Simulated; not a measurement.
# Ti2N2Br2, a composed functional: a self-consistent calculation at fixed positions

Program: an electronic-structure code (development build), plane waves with its own PAW datasets. The cell is strained, with displaced atoms. It was generated, and needn't be a real material.

## Input

Lengths are in Å, energies in eV and positions fractional. Keys for the starting density, mixing and convergence are left out.

```yaml
crystal:
  lattice:
    - [3.982421, -0.015207, 0.009653]
    - [-0.012968, 3.483575, 0.008984]
    - [0.02048, 0.022351, 8.624484]
  atoms:
    - { symbol: Ti, position: [0.019747, 0.512218, 0.0828], spin: 1.0 }
    - { symbol: Ti, position: [0.525787, 0.047614, 0.93356], spin: 1.0 }
    - { symbol: "N", position: [0.980837, 0.958782, 0.970185] }
    - { symbol: "N", position: [0.487217, 0.514895, 0.061353] }
    - { symbol: Br, position: [0.992654, 0.022594, 0.335423] }
    - { symbol: Br, position: [0.492717, 0.4954, 0.662585] }
kpoints:
  mp_grid: { grid: [3, 3, 1], shift: [0, 0, 0] }
magnetization:
  spin_polarized: true
scf:
  occupations: { method: fermi_dirac, width: 0.0479 }
hamiltonian:
  pseudopotentials: { kind: paw }
  xc: { exchange: pbesol, correlation: pbesol, exx: { coeff: 0.181 } }
basis:
  ecutwfc: 420
```

## Result

The hybrid ran on the mesh above. Its free energy and density were then corrected to a 5×5×2 mesh, by adding the change that a PBEsol run showed between the two meshes.

- Free energy: -11219.6210 eV per cell, -1869.9368 eV per atom (its zero depends on the PAW datasets)
- Valence electrons: 48
- k-points at the start of the run: 5
- Spin: collinear, with every site's spin moment under 0.01 μB

Electrons near each atom are the smooth valence density's integral over a sphere (radii in Å: Ti 1.40, N 1.02, Br 1.40). The spheres may overlap, only waves up to 11 Å⁻¹ are summed, and the values aren't ionic charges.

| Atom | Electrons |
|---|---|
| Ti 1 | 11.66 |
| Ti 2 | 11.33 |
| N 3 | 5.06 |
| N 4 | 4.99 |
| Br 5 | 6.01 |
| Br 6 | 5.97 |

Long-wave Fourier components of the smooth valence density, as the integral over the cell of the density times exp(-iG·r), in electrons:

| h k l | d, Å | Re | Im |
|---|---|---|---|
| 0 0 1 | 8.624 | 22.2 | -1.97 |
| 0 0 2 | 4.312 | 13.1 | -2.59 |
| 1 0 0 | 3.982 | 0.06 | 0.48 |
| 1 0 1 | 3.622 | -1.02 | -11.0 |
| 1 0 -1 | 3.609 | 0.87 | 11.9 |
| 0 1 0 | 3.483 | -0.48 | -1.01 |
| 0 1 1 | 3.236 | 0.99 | 3.06 |
| 0 1 -1 | 3.224 | -0.62 | -3.08 |
| 1 0 2 | 2.933 | -2.64 | -2.35 |
| 1 0 -2 | 2.919 | 1.68 | 3.41 |
| 0 0 3 | 2.875 | 11.9 | -1.57 |
| 0 1 2 | 2.717 | 3.42 | 17.7 |
| 0 1 -2 | 2.703 | -0.52 | -17.4 |
| 1 -1 0 | 2.632 | -2.40 | -0.03 |

This state isn't known to be the ground state. A hybrid can settle in a wrong state on a partly filled d or f shell, so these values are doubtful.
